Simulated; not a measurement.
# H6Er2O6, r2SCAN +U: a self-consistent calculation at fixed positions

Program: an electronic-structure code (development build), plane waves with its own PAW datasets. The cell is strained, with displaced atoms. It was generated, and needn't be a real material.

## Input

Lengths are in Å, energies in eV and positions fractional. Keys for the starting density, mixing and convergence are left out.

```yaml
crystal:
  lattice:
    - [6.251592, 0.011611, 0.000189]
    - [-3.11574, 5.409374, 0.010205]
    - [0.000107, 0.006719, 3.539789]
  atoms:
    - { symbol: H, position: [0.221271, 0.125064, 0.226635] }
    - { symbol: H, position: [0.0786, 0.241917, 0.762347] }
    - { symbol: H, position: [0.856787, 0.082921, 0.260096] }
    - { symbol: H, position: [0.762497, 0.858484, 0.742959] }
    - { symbol: H, position: [0.910782, 0.762216, 0.227086] }
    - { symbol: H, position: [0.148452, 0.917099, 0.746215] }
    - { symbol: Er, position: [0.342836, 0.660601, 0.254582] }
    - { symbol: Er, position: [0.663192, 0.339023, 0.73979] }
    - { symbol: O, position: [0.40144, 0.30994, 0.233285] }
    - { symbol: O, position: [0.080127, 0.404192, 0.768971] }
    - { symbol: O, position: [0.685125, 0.091396, 0.244504] }
    - { symbol: O, position: [0.612188, 0.697583, 0.750874] }
    - { symbol: O, position: [0.91479, 0.608955, 0.219044] }
    - { symbol: O, position: [0.307101, 0.920363, 0.761411] }
kpoints:
  mp_grid: { grid: [4, 4, 5], shift: [0.0, 0.0, 0.5] }
magnetization:
  spin_polarized: false
scf:
  occupations: { method: cold, width: 0.0392 }
hamiltonian:
  pseudopotentials: { kind: paw }
  xc: r2scan
  hubbard:
    projectors: all-electron-ortho-atomic
    sites: [{ species: Er, l: f, u: 8.27, j: 0.53 }]
basis:
  ecutwfc: 500
```

## Result

- Free energy: -27704.4912 eV per cell, -1978.8922 eV per atom (its zero depends on the PAW datasets)
- Energy extrapolated to zero smearing: -27704.4913 eV per cell
- Valence electrons: 86
- k-points at the start of the run: 42
- Spin: not polarised

Electrons near each atom are the smooth valence density's integral over a sphere (radii in Å: H 0.66, Er 1.40, O 0.95). The spheres may overlap, only waves up to 11 Å⁻¹ are summed, and the values aren't ionic charges.

| Atom | Electrons |
|---|---|
| H 1 | 0.72 |
| H 2 | 0.97 |
| H 3 | 0.80 |
| H 4 | 1.04 |
| H 5 | 1.07 |
| H 6 | 1.03 |
| Er 7 | 19.81 |
| Er 8 | 19.85 |
| O 9 | 5.74 |
| O 10 | 5.83 |
| O 11 | 5.76 |
| O 12 | 5.89 |
| O 13 | 5.86 |
| O 14 | 5.85 |

Eigenvalues of the Hubbard occupation matrices (for one spin):

- Er 7 4f: 0.01 0.59 1.00 1.00 1.00 1.00 1.00
- Er 8 4f: 0.01 0.56 1.00 1.00 1.00 1.00 1.00

Long-wave Fourier components of the smooth valence density, as its integral over the cell times exp(-iG·r), in electrons:

| h k l | d, Å | Re | Im |
|---|---|---|---|
| 1 0 0 | 5.423 | -21.0 | 0.83 |
| 0 1 0 | 5.415 | -20.7 | 0.17 |
| 1 -1 0 | 5.406 | -17.8 | -0.65 |
| 0 0 1 | 3.540 | 1.28 | 0.09 |
| 1 1 0 | 3.131 | 18.6 | -0.27 |
| 2 -1 0 | 3.126 | 18.3 | -0.62 |
| 1 -2 0 | 3.121 | 19.5 | -1.87 |
| 0 1 1 | 2.968 | 16.1 | 0.41 |
| 1 0 1 | 2.967 | -15.1 | 0.17 |
| 1 -1 -1 | 2.964 | -17.8 | 0.20 |
| 1 0 -1 | 2.962 | 18.0 | -1.69 |
| 1 -1 1 | 2.959 | 18.2 | -0.93 |
| 0 1 -1 | 2.958 | -16.4 | 0.21 |
| 2 0 0 | 2.712 | -12.2 | 0.06 |

This state isn't known to be the ground state.
